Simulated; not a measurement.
# NBiCa3, a composed functional: a self-consistent calculation at fixed positions

Program: an electronic-structure code (development build), plane waves with its own PAW datasets. The cell is a slab in vacuum. It was generated, and needn't be a real material.

## Input

Lengths are in Å, energies in eV and positions fractional. Keys for the starting density, mixing and convergence are left out.

```yaml
crystal:
  lattice:
    - [4.861489, 0.0, 0.0]
    - [-0.04643, -6.819169, 0.0]
    - [0.0, 0.0, 11.671892]
  atoms:
    - { symbol: "N", position: [0.467644, 0.632069, 0.060795] }
    - { symbol: Bi, position: [0.980464, 0.137546, 0.06893] }
    - { symbol: Ca, position: [0.478832, 0.383277, 0.21674] }
    - { symbol: Ca, position: [0.978048, 0.622389, 0.067525] }
    - { symbol: Ca, position: [0.494755, 0.887366, 0.223812] }
kpoints:
  mp_grid: { grid: [4, 3, 1], shift: [0.0, 0.0, 0.0] }
magnetization:
  spin_polarized: false
scf:
  occupations: { method: cold, width: 0.0103 }
  lower_state_search: "off"
hamiltonian:
  pseudopotentials: { kind: paw }
  xc: { exchange: r2scan, correlation: pbesol }
basis:
  ecutwfc: 500
```

## Result

- Free energy: -18286.7289 eV per cell, -3657.3458 eV per atom (its zero depends on the PAW datasets)
- Energy extrapolated to zero smearing: -18286.7290 eV per cell
- Valence electrons: 50
- k-points at the start of the run: 7
- Spin: not polarised

Electrons near each atom are the smooth valence density's integral over a sphere (radii in Å: N 1.02, Bi 1.40, Ca 1.40). The spheres may overlap, only waves up to 11 Å⁻¹ are summed, and the values aren't ionic charges.

| Atom | Electrons |
|---|---|
| N 1 | 4.58 |
| Bi 2 | 12.86 |
| Ca 3 | 8.42 |
| Ca 4 | 8.44 |
| Ca 5 | 8.37 |

Long-wave Fourier components of the smooth valence density, as its integral over the cell times exp(-iG·r), in electrons:

| h k l | d, Å | Re | Im |
|---|---|---|---|
| 0 0 1 | 11.672 | 30.1 | -30.2 |
| 0 1 0 | 6.819 | -0.68 | -0.74 |
| 0 1 1 | 5.888 | -1.69 | -0.51 |
| 0 1 -1 | 5.888 | -0.62 | -0.49 |
| 0 0 2 | 5.836 | 1.81 | -25.4 |
| 1 0 0 | 4.861 | -0.56 | 0.25 |
| 1 0 1 | 4.488 | 8.84 | 8.98 |
| 1 0 -1 | 4.488 | 9.87 | -6.96 |
| 0 1 2 | 4.434 | -2.06 | 1.38 |
| 0 1 -2 | 4.434 | -0.65 | -0.64 |
| 1 -1 0 | 3.971 | 4.07 | 7.46 |
| 1 1 0 | 3.946 | 5.11 | -4.96 |
| 0 0 3 | 3.891 | -1.16 | -8.70 |
| 1 -1 1 | 3.760 | 6.65 | 4.24 |

This state isn't known to be the ground state.
